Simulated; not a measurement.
# Mg2C2P6, a composed functional: a self-consistent calculation at fixed positions

Program: an electronic-structure code (development build), plane waves with its own PAW datasets. The cell is a known structure type with other elements put in, at an estimated volume. It was generated, and needn't be a real material.

## Input

Lengths are in Å, energies in eV and positions fractional. Keys for the starting density, mixing and convergence are left out.

```yaml
crystal:
  lattice:
    - [2.75974, 4.780008, 0.0]
    - [-2.75974, 4.780008, 0.0]
    - [0.0, -3.186668, 5.963252]
  atoms:
    - { symbol: Mg, position: [0.0, 0.0, 0.0] }
    - { symbol: Mg, position: [0.5, 0.5, 0.5] }
    - { symbol: C, position: [0.25, 0.25, 0.75] }
    - { symbol: C, position: [0.75, 0.75, 0.25] }
    - { symbol: P, position: [0.529, 0.971, 0.75] }
    - { symbol: P, position: [0.25, 0.529, 0.75] }
    - { symbol: P, position: [0.971, 0.25, 0.75] }
    - { symbol: P, position: [0.471, 0.029, 0.25] }
    - { symbol: P, position: [0.75, 0.471, 0.25] }
    - { symbol: P, position: [0.029, 0.75, 0.25] }
kpoints:
  mp_grid: { grid: [2, 2, 2], shift: [0, 0, 0] }
magnetization:
  spin_polarized: false
scf:
  occupations: { method: fermi_dirac }
hamiltonian:
  pseudopotentials: { kind: paw }
  xc:
    exchange: hjs_pbesol
    correlation: pbesol
    exx: { coeff: 0.315, omega: 0.237 }
basis:
  ecutwfc: 420
```

## Result

The hybrid ran on the mesh above. Its free energy and density were then corrected to a 4×4×3 mesh, by adding the change that a PBEsol run showed between the two meshes.

- Free energy: -8797.9341 eV per cell, -879.7934 eV per atom (its zero depends on the PAW datasets)
- Valence electrons: 58
- k-points at the start of the run: 4
- Spin: not polarised

Electrons near each atom are the smooth valence density's integral over a sphere (radii in Å: Mg 1.40, C 1.06, P 1.39). The spheres may overlap, only waves up to 11 Å⁻¹ are summed, and the values aren't ionic charges.

| Atom | Electrons |
|---|---|
| Mg 1 | 9.41 |
| Mg 2 | 9.41 |
| C 3 | 5.10 |
| C 4 | 5.10 |
| P 5 | 5.27 |
| P 6 | 5.26 |
| P 7 | 5.26 |
| P 8 | 5.27 |
| P 9 | 5.26 |
| P 10 | 5.26 |

Long-wave Fourier components of the smooth valence density, as its integral over the cell times exp(-iG·r), in electrons:

| h k l | d, Å | Re | Im |
|---|---|---|---|
| 0 1 -1 | 4.216 | 6.39 | 0.00 |
| 1 0 -1 | 4.216 | 6.39 | 0.00 |
| 1 1 0 | 4.216 | 6.39 | 0.00 |
| 1 1 -2 | 3.266 | 22.6 | 0.00 |
| 0 1 1 | 3.266 | 22.6 | 0.00 |
| 1 0 1 | 3.266 | 22.6 | 0.00 |
| 0 0 2 | 2.982 | -0.88 | 0.00 |
| 1 2 -1 | 2.760 | 14.6 | 0.00 |
| 1 -1 0 | 2.760 | 14.6 | 0.00 |
| 2 1 -1 | 2.760 | 14.6 | 0.00 |
| 1 2 -2 | 2.505 | 5.06 | 0.00 |
| 2 1 -2 | 2.505 | -5.06 | 0.00 |
| 1 2 0 | 2.505 | -5.06 | 0.00 |
| 1 -1 1 | 2.505 | -5.06 | 0.00 |

This state isn't known to be the ground state.
